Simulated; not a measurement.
# Li, a composed functional: a self-consistent calculation at fixed positions

Program: an electronic-structure code (development build), plane waves with its own PAW datasets. The cell is a known structure type with other elements put in, at an estimated volume. It was generated, and needn't be a real material.

## Input

Lengths are in Å, energies in eV and positions fractional. Keys for the starting density, mixing and convergence are left out.

```yaml
crystal:
  lattice:
    - [-1.528872, 1.528872, 1.26127]
    - [1.528872, -1.528872, 1.26127]
    - [1.528872, 1.528872, -1.26127]
  atoms:
    - { symbol: Li, position: [0.0, 0.0, 0.0] }
kpoints:
  mp_grid: { grid: [9, 9, 8], shift: [0.5, 0.5, 0.0] }
magnetization:
  spin_polarized: false
scf:
  occupations: { method: fermi_dirac, width: 0.0768 }
  lower_state_search: "off"
hamiltonian:
  pseudopotentials: { kind: paw }
  xc: { exchange: slater, correlation: none }
basis:
  ecutwfc: 420
```

## Result

- Free energy: -196.6102 eV per cell, -196.6102 eV per atom (its zero depends on the PAW datasets)
- Energy extrapolated to zero smearing: -196.6072 eV per cell
- Valence electrons: 3
- k-points at the start of the run: 185
- Spin: not polarised

Electrons near each atom are the smooth valence density's integral over a sphere (radii in Å: Li 1.40). The spheres may overlap, only waves up to 11 Å⁻¹ are summed, and the values aren't ionic charges.

| Atom | Electrons |
|---|---|
| Li 1 | 2.93 |

Long-wave Fourier components of the smooth valence density, as its integral over the cell times exp(-iG·r), in electrons:

| h k l | d, Å | Re | Im |
|---|---|---|---|
| 0 0 1 | 2.162 | 1.51 | 0.00 |
| 1 -1 0 | 2.162 | 1.52 | 0.00 |
| 0 1 0 | 1.946 | 1.46 | 0.00 |
| 0 1 -1 | 1.946 | 1.46 | 0.00 |
| 1 0 0 | 1.946 | 1.46 | 0.00 |
| 1 0 -1 | 1.946 | 1.46 | 0.00 |
| 1 -1 1 | 1.529 | 1.25 | 0.00 |
| 1 -1 -1 | 1.529 | 1.25 | 0.00 |
| 1 1 -1 | 1.261 | 1.02 | 0.00 |
| 0 1 1 | 1.202 | 0.96 | 0.00 |
| 0 1 -2 | 1.202 | 0.96 | 0.00 |
| 1 0 1 | 1.202 | 0.96 | 0.00 |
| 1 0 -2 | 1.202 | 0.96 | 0.00 |
| 1 -2 0 | 1.202 | 0.96 | 0.00 |

This state isn't known to be the ground state.
